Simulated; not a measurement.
# CuC2N2Se2, r2SCAN +U with spin-orbit coupling: a self-consistent calculation at fixed positions

Program: an electronic-structure code (development build), plane waves with its own PAW datasets. The cell is a known structure type with other elements put in, at an estimated volume. It was generated, and needn't be a real material.

## Input

Lengths are in Å, energies in eV and positions fractional. Keys for the starting density, mixing and convergence are left out.

```yaml
crystal:
  lattice:
    - [4.017118, 0.0, 0.0]
    - [1.703415, 5.321237, 0.0]
    - [0.534715, 1.133637, 6.096931]
  atoms:
    - { symbol: Cu, position: [0.0, 0.0, 0.0], spin: 1, spin_axis: [0.7303, 0.17176, -0.66118] }
    - { symbol: C, position: [0.22451, 0.51547, 0.78756] }
    - { symbol: C, position: [0.77549, 0.48453, 0.21244] }
    - { symbol: "N", position: [0.84415, 0.28463, 0.15861] }
    - { symbol: "N", position: [0.15585, 0.71537, 0.84139] }
    - { symbol: Se, position: [0.32667, 0.22294, 0.71543] }
    - { symbol: Se, position: [0.67333, 0.77706, 0.28457] }
kpoints:
  mp_grid: { grid: [5, 4, 3], shift: [0.5, 0.5, 0.0] }
magnetization:
  noncollinear: true
  spin_orbit: true
scf:
  occupations: { method: fermi_dirac, width: 0.0246 }
hamiltonian:
  pseudopotentials: { kind: paw_fr }
  xc: r2scan
  hubbard:
    projectors: all-electron-ortho-atomic
    sites: [{ species: Cu, l: d, u_eff: 4.87 }]
basis:
  ecutwfc: 500
```

## Result

- Free energy: -18848.6311 eV per cell, -2692.6616 eV per atom (its zero depends on the PAW datasets)
- Energy extrapolated to zero smearing: -18848.6311 eV per cell
- Valence electrons: 69
- k-points at the start of the run: 30
- Spin: spinor wavefunctions
- Total spin moment of the cell: about (0.7, 0.2, -0.7) μB

Electrons near each atom are the smooth valence density's integral over a sphere (radii in Å: Cu 1.40, C 1.06, N 1.02, Se 1.40). The spheres may overlap, only waves up to 11 Å⁻¹ are summed, and the values aren't ionic charges. The spin moments are the program's own, under a smooth weight round each atom that overlaps its neighbours', so an atom can show some of a neighbour's spin and they needn't add up to the total.

| Atom | Electrons | Spin moment (x, y, z), μB |
|---|---|---|
| Cu 1 | 18.69 | 0.36, 0.08, -0.33 |
| C 2 | 4.85 | 0.03, 0.01, -0.03 |
| C 3 | 4.85 | 0.03, 0.01, -0.03 |
| N 4 | 5.35 | 0.09, 0.02, -0.08 |
| N 5 | 5.35 | 0.09, 0.02, -0.08 |
| Se 6 | 15.45 | 0.07, 0.02, -0.07 |
| Se 7 | 15.45 | 0.07, 0.02, -0.07 |

Eigenvalues of the Hubbard occupation matrices (spin and orbital together):

- Cu 1 3d: 0.55 0.98 0.99 0.99 0.99 0.99 0.99 1.00 1.00 1.00

Long-wave Fourier components of the smooth valence density, as its integral over the cell times exp(-iG·r), in electrons:

| h k l | d, Å | Re | Im |
|---|---|---|---|
| 0 0 1 | 6.097 | 17.9 | 0.00 |
| 0 1 0 | 5.232 | 13.4 | 0.00 |
| 0 1 1 | 4.386 | 31.0 | 0.00 |
| 1 0 0 | 3.825 | 9.70 | 0.00 |
| 0 1 -1 | 3.654 | -3.94 | 0.00 |
| 1 1 0 | 3.641 | -2.46 | 0.00 |
| 1 1 1 | 3.360 | 6.37 | 0.00 |
| 1 0 1 | 3.280 | 48.9 | 0.00 |
| 1 0 -1 | 3.201 | -9.60 | 0.00 |
| 0 0 2 | 3.049 | -12.1 | 0.00 |
| 1 1 -1 | 2.935 | 35.8 | 0.00 |
| 0 1 2 | 2.872 | 0.55 | 0.00 |
| 1 -1 0 | 2.728 | 23.3 | 0.00 |
| 0 2 0 | 2.616 | -7.04 | 0.00 |

This state isn't known to be the ground state.
